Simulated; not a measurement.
# La2Ga4B4, PBE with spin-orbit coupling: a self-consistent calculation at fixed positions

Program: an electronic-structure code (development build), plane waves with its own PAW datasets. The cell is a known structure type with other elements put in, then strained and with its atoms displaced. It was generated, and needn't be a real material.

## Input

Lengths are in Å, energies in eV and positions fractional. Keys for the starting density, mixing and convergence are left out.

```yaml
crystal:
  lattice:
    - [6.12124, -0.141145, -0.056121]
    - [-0.141145, 6.048912, 0.015555]
    - [-0.041127, 0.011399, 4.457852]
  atoms:
    - { symbol: La, position: [0.001198, 0.979589, 0.001968] }
    - { symbol: La, position: [0.477958, 0.509764, 0.976261] }
    - { symbol: Ga, position: [0.35768, 0.864397, 0.52176] }
    - { symbol: Ga, position: [0.142468, 0.347307, 0.496181] }
    - { symbol: Ga, position: [0.643861, 0.149092, 0.492987] }
    - { symbol: Ga, position: [0.86079, 0.650093, 0.485811] }
    - { symbol: B, position: [0.154318, 0.631069, 0.479072] }
    - { symbol: B, position: [0.342244, 0.186746, 0.506432] }
    - { symbol: B, position: [0.853189, 0.31845, 0.486342] }
    - { symbol: B, position: [0.648841, 0.812992, 0.510703] }
kpoints:
  mp_grid: { grid: [3, 3, 4], shift: [0.5, 0.0, 0.5] }
magnetization:
  noncollinear: true
  spin_orbit: true
scf:
  occupations: { method: fermi_dirac }
hamiltonian:
  pseudopotentials: { kind: paw_fr }
  xc: pbe
basis:
  ecutwfc: 420
```

## Result

- Free energy: -28255.6124 eV per cell, -2825.5612 eV per atom (its zero depends on the PAW datasets)
- Energy extrapolated to zero smearing: -28255.5421 eV per cell
- Valence electrons: 86
- k-points at the start of the run: 18
- Spin: spinor wavefunctions, with every site's spin moment under 0.01 μB

Electrons near each atom are the smooth valence density's integral over a sphere (radii in Å: La 1.40, Ga 1.40, B 1.15). The spheres may overlap, only waves up to 11 Å⁻¹ are summed, and the values aren't ionic charges.

| Atom | Electrons |
|---|---|
| La 1 | 8.19 |
| La 2 | 8.19 |
| Ga 3 | 13.17 |
| Ga 4 | 13.85 |
| Ga 5 | 13.34 |
| Ga 6 | 13.34 |
| B 7 | 3.59 |
| B 8 | 3.68 |
| B 9 | 3.69 |
| B 10 | 3.49 |

Long-wave Fourier components of the smooth valence density, as its integral over the cell times exp(-iG·r), in electrons:

| h k l | d, Å | Re | Im |
|---|---|---|---|
| 1 0 0 | 6.115 | 0.40 | -1.46 |
| 0 1 0 | 6.044 | 0.15 | 0.38 |
| 0 0 1 | 4.457 | -38.9 | 0.45 |
| 1 -1 0 | 4.402 | -4.88 | 0.38 |
| 1 1 0 | 4.203 | -6.68 | 1.14 |
| 1 0 -1 | 3.634 | -2.10 | 1.94 |
| 0 1 1 | 3.595 | -1.14 | 2.79 |
| 0 1 -1 | 3.580 | 0.67 | 1.30 |
| 1 0 1 | 3.571 | 1.70 | -3.09 |
| 1 -1 -1 | 3.158 | 24.2 | 0.49 |
| 1 -1 1 | 3.107 | 22.5 | 0.29 |
| 1 1 -1 | 3.072 | 22.7 | -0.60 |
| 2 0 0 | 3.058 | -1.95 | 1.20 |
| 1 1 1 | 3.043 | 25.9 | 2.24 |

This state isn't known to be the ground state.
